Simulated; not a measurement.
# NaGdS2, a composed functional: a self-consistent calculation at fixed positions

Program: an electronic-structure code (development build), plane waves with its own PAW datasets. The cell is strained, with displaced atoms. It was generated, and needn't be a real material.

## Input

Lengths are in Å, energies in eV and positions fractional. Keys for the starting density, mixing and convergence are left out.

```yaml
crystal:
  lattice:
    - [2.048558, 3.506635, -0.031362]
    - [-1.907688, 3.425304, -0.040941]
    - [-1.938832, 1.045743, 6.670415]
  atoms:
    - { symbol: Na, position: [0.976104, 0.04717, 0.98192] }
    - { symbol: Gd, position: [0.491781, 0.019754, 0.482811], spin: 7.0 }
    - { symbol: S, position: [0.265567, 0.513689, 0.741706] }
    - { symbol: S, position: [0.709571, 0.504511, 0.275114] }
kpoints:
  mp_grid: { grid: [3, 3, 2], shift: [0, 0, 0] }
magnetization:
  spin_polarized: true
scf:
  occupations: { method: fermi_dirac, width: 0.0668 }
hamiltonian:
  pseudopotentials: { kind: paw }
  xc:
    exchange: pbe
    correlation: pbe
    exx: { coeff: 0.479, omega: 0.152 }
basis:
  ecutwfc: 420
```

## Result

The hybrid ran on the mesh above. Its free energy and density were then corrected to a 5×6×3 mesh, by adding the change that a PBE run showed between the two meshes.

- Free energy: -12638.6678 eV per cell, -3159.6669 eV per atom (its zero depends on the PAW datasets)
- Valence electrons: 39
- k-points at the start of the run: 10
- Spin: collinear
- Total spin moment of the cell: about 7.0 μB

Electrons near each atom are the smooth valence density's integral over a sphere (radii in Å: Na 1.40, Gd 1.40, S 1.32). The spheres may overlap, only waves up to 11 Å⁻¹ are summed, and the values aren't ionic charges. The spin moments are the program's own, from other spheres that don't overlap.

| Atom | Electrons | Spin moment, μB |
|---|---|---|
| Na 1 | 8.27 | 0.00 |
| Gd 2 | 15.60 | 6.98 |
| S 3 | 5.41 | -0.03 |
| S 4 | 5.51 | -0.04 |

Long-wave Fourier components of the smooth valence density, as its integral over the cell times exp(-iG·r), in electrons:

| h k l | d, Å | Re | Im |
|---|---|---|---|
| 0 0 1 | 6.686 | -8.38 | -0.61 |
| 1 0 0 | 3.441 | -5.73 | 0.38 |
| 1 1 0 | 3.425 | -3.09 | -0.17 |
| 0 0 2 | 3.343 | 11.5 | 4.68 |
| 0 1 1 | 3.320 | -3.86 | -1.13 |
| 1 0 -1 | 3.307 | 12.0 | -1.19 |
| 1 1 1 | 3.253 | 11.7 | 0.37 |
| 0 1 0 | 3.213 | 11.4 | -3.02 |
| 1 1 -1 | 2.878 | 20.9 | -3.11 |
| 1 0 1 | 2.860 | 21.1 | 3.43 |
| 0 1 2 | 2.781 | 20.6 | -0.32 |
| 1 0 -2 | 2.643 | -1.20 | 1.32 |
| 0 1 -1 | 2.602 | -2.51 | -0.43 |
| 1 1 2 | 2.595 | -2.64 | -0.78 |

This state isn't known to be the ground state.
